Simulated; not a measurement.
# SnTb2As2Se6, a composed functional: a self-consistent calculation at fixed positions

Program: an electronic-structure code (development build), plane waves with its own PAW datasets. The cell is a known structure type with other elements put in, at an estimated volume. It was generated, and needn't be a real material.

## Input

Lengths are in Å, energies in eV and positions fractional. Keys for the starting density, mixing and convergence are left out.

```yaml
crystal:
  lattice:
    - [6.96702, 0.0, 0.0]
    - [-3.48351, 6.033616, 0.0]
    - [0.0, 0.0, 7.471816]
  atoms:
    - { symbol: Sn, position: [0.0, 0.0, 0.0] }
    - { symbol: Tb, position: [0.33333, 0.66667, 0.3823] }
    - { symbol: Tb, position: [0.66667, 0.33333, 0.6177] }
    - { symbol: As, position: [0.33333, 0.66667, 0.9266] }
    - { symbol: As, position: [0.66667, 0.33333, 0.0734] }
    - { symbol: Se, position: [0.2051, 0.3346, 0.7684] }
    - { symbol: Se, position: [0.6654, 0.8705, 0.7684] }
    - { symbol: Se, position: [0.1295, 0.7949, 0.7684] }
    - { symbol: Se, position: [0.7949, 0.6654, 0.2316] }
    - { symbol: Se, position: [0.3346, 0.1295, 0.2316] }
    - { symbol: Se, position: [0.8705, 0.2051, 0.2316] }
kpoints:
  mp_grid: { grid: [3, 3, 3], shift: [0.0, 0.0, 0.0] }
magnetization:
  spin_polarized: false
scf:
  occupations: { method: fermi_dirac }
  lower_state_search: standard
hamiltonian:
  pseudopotentials: { kind: paw }
  xc: { exchange: r2scan, correlation: pbe }
basis:
  ecutwfc: 500
```

## Result

- Free energy: -68538.4921 eV per cell, -6230.7720 eV per atom (its zero depends on the PAW datasets)
- Energy extrapolated to zero smearing: -68538.2314 eV per cell
- Valence electrons: 178
- k-points at the start of the run: 8
- Spin: not polarised

Electrons near each atom are the smooth valence density's integral over a sphere (radii in Å: Sn 1.40, Tb 1.40, As 1.40, Se 1.40). The spheres may overlap, only waves up to 11 Å⁻¹ are summed, and the values aren't ionic charges.

| Atom | Electrons |
|---|---|
| Sn 1 | 12.36 |
| Tb 2 | 16.61 |
| Tb 3 | 16.61 |
| As 4 | 14.18 |
| As 5 | 14.18 |
| Se 6 | 15.13 |
| Se 7 | 15.13 |
| Se 8 | 15.13 |
| Se 9 | 15.13 |
| Se 10 | 15.13 |
| Se 11 | 15.13 |

Long-wave Fourier components of the smooth valence density, as its integral over the cell times exp(-iG·r), in electrons:

| h k l | d, Å | Re | Im |
|---|---|---|---|
| 0 0 1 | 7.472 | 22.5 | 0.00 |
| 0 1 0 | 6.034 | -4.38 | 0.00 |
| 1 0 0 | 6.034 | -4.38 | 0.00 |
| 1 -1 0 | 6.034 | -4.38 | 0.00 |
| 0 1 1 | 4.694 | -2.18 | 0.00 |
| 0 1 -1 | 4.694 | 26.4 | 0.00 |
| 1 0 1 | 4.694 | 26.4 | 0.00 |
| 1 0 -1 | 4.694 | -2.18 | 0.00 |
| 1 -1 1 | 4.694 | -2.18 | 0.00 |
| 1 -1 -1 | 4.694 | 26.4 | 0.00 |
| 0 0 2 | 3.736 | -46.5 | 0.00 |
| 2 -1 0 | 3.483 | 31.3 | 0.00 |
| 1 1 0 | 3.483 | 31.3 | 0.00 |
| 1 -2 0 | 3.483 | 31.3 | 0.00 |

This state isn't known to be the ground state.
